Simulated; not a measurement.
# K2Sn2As2, a composed functional: a self-consistent calculation at fixed positions

Program: an electronic-structure code (development build), plane waves with its own PAW datasets. The cell is strained, with displaced atoms. It was generated, and needn't be a real material.

## Input

Lengths are in Å, energies in eV and positions fractional. Keys for the starting density, mixing and convergence are left out.

```yaml
crystal:
  lattice:
    - [4.128409, 0.012864, -0.025295]
    - [-2.053064, 3.606883, -0.005873]
    - [-0.079031, -0.066815, 12.969124]
  atoms:
    - { symbol: K, position: [0.338191, 0.655328, 0.022152] }
    - { symbol: K, position: [0.64369, 0.290602, 0.511483] }
    - { symbol: Sn, position: [0.015486, 0.036959, 0.290265] }
    - { symbol: Sn, position: [0.955161, 0.97907, 0.777221] }
    - { symbol: As, position: [0.338495, 0.62237, 0.661202] }
    - { symbol: As, position: [0.706252, 0.355768, 0.184931] }
kpoints:
  mp_grid: { grid: [5, 5, 2], shift: [0.5, 0.0, 0.0] }
magnetization:
  spin_polarized: false
scf:
  occupations: { method: fermi_dirac, width: 0.0322 }
  lower_state_search: "off"
hamiltonian:
  pseudopotentials: { kind: paw }
  xc: { exchange: pbe, correlation: pbe }
basis:
  ecutwfc: 420
```

## Result

- Free energy: -24838.2996 eV per cell, -4139.7166 eV per atom (its zero depends on the PAW datasets)
- Energy extrapolated to zero smearing: -24838.2996 eV per cell
- Valence electrons: 76
- k-points at the start of the run: 26
- Spin: not polarised

Electrons near each atom are the smooth valence density's integral over a sphere (radii in Å: K 1.40, Sn 1.40, As 1.40). The spheres may overlap, only waves up to 11 Å⁻¹ are summed, and the values aren't ionic charges.

| Atom | Electrons |
|---|---|
| K 1 | 7.86 |
| K 2 | 7.89 |
| Sn 3 | 12.20 |
| Sn 4 | 12.14 |
| As 5 | 14.02 |
| As 6 | 14.06 |

Long-wave Fourier components of the smooth valence density, as the integral over the cell of the density times exp(-iG·r), in electrons:

| h k l | d, Å | Re | Im |
|---|---|---|---|
| 0 0 1 | 12.968 | -3.10 | -1.34 |
| 0 0 2 | 6.484 | -22.6 | -15.5 |
| 0 0 3 | 4.323 | 2.25 | 2.59 |
| 0 1 0 | 3.613 | -1.32 | -2.80 |
| 1 0 0 | 3.594 | 2.71 | 2.54 |
| 1 -1 0 | 3.575 | 3.65 | 5.14 |
| 0 1 -1 | 3.490 | 15.8 | 3.21 |
| 1 0 -1 | 3.477 | -11.7 | 2.85 |
| 0 1 1 | 3.471 | -17.6 | 3.52 |
| 1 -1 -1 | 3.451 | 15.4 | -3.90 |
| 1 0 1 | 3.450 | 15.0 | -1.52 |
| 1 -1 1 | 3.442 | -17.4 | 4.48 |
| 0 0 4 | 3.242 | 13.5 | 1.64 |
| 0 1 -2 | 3.170 | -13.2 | -17.2 |

This state isn't known to be the ground state.
